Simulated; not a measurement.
# O3TiLa, LDA +U: a self-consistent calculation at fixed positions

Program: an electronic-structure code (development build), plane waves with its own PAW datasets. The cell is strained, with displaced atoms. It was generated, and needn't be a real material.

## Input

Lengths are in Å, energies in eV and positions fractional. Keys for the starting density, mixing and convergence are left out.

```yaml
crystal:
  lattice:
    - [4.009967, -0.002864, 0.004559]
    - [-0.002864, 4.020941, 0.004052]
    - [0.004559, 0.004052, 4.026392]
  atoms:
    - { symbol: O, position: [0.491864, 0.496104, 0.003715] }
    - { symbol: O, position: [0.001587, 0.490306, 0.503306] }
    - { symbol: O, position: [0.501885, 0.005538, 0.493499] }
    - { symbol: Ti, position: [0.49291, 0.50953, 0.501576], spin: 1.0 }
    - { symbol: La, position: [0.992507, 0.004943, 0.003081] }
kpoints:
  mp_grid: { grid: [5, 5, 5], shift: [0.5, 0.0, 0.0] }
magnetization:
  spin_polarized: true
scf:
  occupations: { method: methfessel_paxton, width: 0.1586 }
hamiltonian:
  pseudopotentials: { kind: paw }
  xc: lda
  hubbard:
    projectors: all-electron-ortho-atomic
    sites: [{ species: Ti, l: d, u_eff: 5.03 }]
    double_counting: amf
basis:
  ecutwfc: 420
```

## Result

- Free energy: -10201.2737 eV per cell, -2040.2547 eV per atom (its zero depends on the PAW datasets)
- Energy extrapolated to zero smearing: -10201.2750 eV per cell
- Valence electrons: 41
- k-points at the start of the run: 63
- Spin: collinear
- Total spin moment of the cell: about 1.0 μB

Electrons near each atom are the smooth valence density's integral over a sphere (radii in Å: O 0.95, Ti 1.40, La 1.40). The spheres may overlap, only waves up to 11 Å⁻¹ are summed, and the values aren't ionic charges. The spin moments are the program's own, from other spheres that don't overlap.

| Atom | Electrons | Spin moment, μB |
|---|---|---|
| O 1 | 5.67 | 0.04 |
| O 2 | 5.67 | 0.03 |
| O 3 | 5.67 | 0.04 |
| Ti 4 | 11.84 | 0.57 |
| La 5 | 8.04 | 0.04 |

Eigenvalues of the Hubbard occupation matrices (spin up; spin down):

- Ti 4 3d: 0.11 0.12 0.23 0.23 0.94; 0.10 0.12 0.13 0.25 0.25

Long-wave Fourier components of the smooth valence density, as its integral over the cell times exp(-iG·r), in electrons:

| h k l | d, Å | Re | Im |
|---|---|---|---|
| 0 0 1 | 4.026 | -8.05 | -0.26 |
| 0 1 0 | 4.021 | -8.06 | -0.29 |
| 1 0 0 | 4.010 | -8.09 | -0.37 |
| 0 1 1 | 2.848 | 6.29 | -0.54 |
| 1 0 1 | 2.845 | 6.31 | 0.48 |
| 0 1 -1 | 2.842 | 6.18 | 0.09 |
| 1 -1 0 | 2.841 | 6.30 | 1.35 |
| 1 0 -1 | 2.838 | 6.16 | 0.02 |
| 1 1 0 | 2.837 | 6.14 | 0.26 |
| 1 1 1 | 2.323 | 7.43 | 0.42 |
| 1 -1 1 | 2.322 | 7.39 | -0.51 |
| 1 -1 -1 | 2.321 | 7.42 | -0.51 |
| 1 1 -1 | 2.316 | 7.47 | 0.41 |
| 0 0 2 | 2.013 | 15.4 | -0.17 |

This state isn't known to be the ground state.
